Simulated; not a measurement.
# FH3Eu, a composed functional: a self-consistent calculation at fixed positions

Program: an electronic-structure code (development build), plane waves with its own PAW datasets. The cell is a known structure type with other elements put in, at an estimated volume. It was generated, and needn't be a real material.

## Input

Lengths are in Å, energies in eV and positions fractional. Keys for the starting density, mixing and convergence are left out.

```yaml
crystal:
  lattice:
    - [3.789005, 0.0, 0.0]
    - [0.0, 3.789005, 0.0]
    - [0.0, 0.0, 3.789005]
  atoms:
    - { symbol: F, position: [0.0, 0.0, 0.0] }
    - { symbol: H, position: [0.5, 0.0, 0.0] }
    - { symbol: H, position: [0.0, 0.5, 0.0] }
    - { symbol: H, position: [0.0, 0.0, 0.5] }
    - { symbol: Eu, position: [0.5, 0.5, 0.5] }
kpoints:
  mp_grid: { grid: [5, 5, 5], shift: [0.5, 0.5, 0.5] }
magnetization:
  spin_polarized: false
scf:
  occupations: { method: fermi_dirac, width: 0.0389 }
  lower_state_search: standard
hamiltonian:
  pseudopotentials: { kind: paw }
  xc: { exchange: r2scan, correlation: pbesol }
basis:
  ecutwfc: 500
```

## Result

- Free energy: -9640.5572 eV per cell, -1928.1114 eV per atom (its zero depends on the PAW datasets)
- Energy extrapolated to zero smearing: -9640.5477 eV per cell
- Valence electrons: 27
- k-points at the start of the run: 63 (the crystal's symmetry wasn't imposed)
- Spin: not polarised

Electrons near each atom are the smooth valence density's integral over a sphere (radii in Å: F 0.96, H 0.66, Eu 1.40). The spheres may overlap, only waves up to 11 Å⁻¹ are summed, and the values aren't ionic charges.

| Atom | Electrons |
|---|---|
| F 1 | 6.61 |
| H 2 | 0.57 |
| H 3 | 0.57 |
| H 4 | 0.57 |
| Eu 5 | 14.51 |

Long-wave Fourier components of the smooth valence density, as its integral over the cell times exp(-iG·r), in electrons:

| h k l | d, Å | Re | Im |
|---|---|---|---|
| 0 0 1 | 3.789 | -4.48 | 0.00 |
| 0 1 0 | 3.789 | -4.48 | 0.00 |
| 1 0 0 | 3.789 | -4.48 | 0.00 |
| 0 1 1 | 2.679 | 13.1 | 0.00 |
| 0 1 -1 | 2.679 | 13.1 | 0.00 |
| 1 0 1 | 2.679 | 13.1 | 0.00 |
| 1 0 -1 | 2.679 | 13.1 | 0.00 |
| 1 1 0 | 2.679 | 13.1 | 0.00 |
| 1 -1 0 | 2.679 | 13.1 | 0.00 |
| 1 1 1 | 2.188 | -3.97 | 0.00 |
| 1 1 -1 | 2.188 | -3.95 | 0.00 |
| 1 -1 1 | 2.188 | -3.95 | 0.00 |
| 1 -1 -1 | 2.188 | -3.95 | 0.00 |
| 0 0 2 | 1.895 | 10.3 | 0.00 |

This state isn't known to be the ground state.
